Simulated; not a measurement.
# F2Cs2V2, a composed functional: a self-consistent calculation at fixed positions

Program: an electronic-structure code (development build), plane waves with its own PAW datasets. The cell is a known structure type with other elements put in, at an estimated volume. It was generated, and needn't be a real material.

## Input

Lengths are in Å, energies in eV and positions fractional. Keys for the starting density, mixing and convergence are left out.

```yaml
crystal:
  lattice:
    - [-5.19702205, 0.0, 0.0]
    - [0.0, 0.0, 6.02776942]
    - [0.0, 5.23074226, 3.01388471]
  atoms:
    - { symbol: F, position: [0.75, 0.1337, 0.7342] }
    - { symbol: F, position: [0.25, 0.8679, 0.2658] }
    - { symbol: Cs, position: [0.75, 0.6725, 0.655] }
    - { symbol: Cs, position: [0.25, 0.3275, 0.345] }
    - { symbol: V, position: [0.0, 0.0062, 0.0], spin: 2.0 }
    - { symbol: V, position: [0.5, 0.0062, 0.0], spin: -2.0 }
kpoints:
  mp_grid: { grid: [2, 2, 2], shift: [0, 0, 0] }
magnetization:
  spin_polarized: true
scf:
  occupations: { method: fermi_dirac }
hamiltonian:
  pseudopotentials: { kind: paw }
  xc:
    exchange: hjs_pbesol
    correlation: pbesol
    exx: { coeff: 0.258, omega: 0.24 }
total_charge: -1
basis:
  ecutwfc: 420
```

## Result

The hybrid ran on the mesh above. Its free energy and density were then corrected to a 4×4×4 mesh, by adding the change that a PBEsol run showed between the two meshes.

- Free energy: -18611.2467 eV per cell, -3101.8745 eV per atom (its zero depends on the PAW datasets)
- Valence electrons: 59
- k-points at the start of the run: 6
- Spin: collinear
- Total spin moment of the cell: about -1.3 μB

Electrons near each atom are the smooth valence density's integral over a sphere (radii in Å: F 0.96, Cs 1.40, V 1.40). The spheres may overlap, only waves up to 11 Å⁻¹ are summed, and the values aren't ionic charges. The spin moments are the program's own, from other spheres that don't overlap.

| Atom | Electrons | Spin moment, μB |
|---|---|---|
| F 1 | 6.84 | -0.03 |
| F 2 | 6.84 | -0.03 |
| Cs 3 | 6.74 | -0.03 |
| Cs 4 | 6.74 | -0.03 |
| V 5 | 12.52 | 1.84 |
| V 6 | 12.65 | -2.15 |

Long-wave Fourier components of the smooth valence density, as its integral over the cell times exp(-iG·r), in electrons:

| h k l | d, Å | Re | Im |
|---|---|---|---|
| 0 0 1 | 5.231 | 14.3 | 0.00 |
| 0 1 0 | 5.223 | 25.1 | -0.91 |
| 0 1 1 | 5.223 | 25.1 | -0.91 |
| 1 0 0 | 5.197 | -0.12 | 0.00 |
| 1 0 1 | 3.687 | -18.4 | 0.00 |
| 1 0 -1 | 3.687 | 18.2 | 0.00 |
| 1 1 0 | 3.684 | 1.18 | -0.03 |
| 1 1 1 | 3.684 | -1.39 | 0.04 |
| 1 -1 0 | 3.684 | -1.39 | -0.04 |
| 1 -1 -1 | 3.684 | 1.18 | 0.03 |
| 0 1 2 | 3.018 | 14.0 | -0.62 |
| 0 1 -1 | 3.018 | 14.0 | -0.62 |
| 0 2 1 | 3.014 | 33.7 | -1.42 |
| 0 0 2 | 2.615 | 3.70 | 0.00 |

This state isn't known to be the ground state.
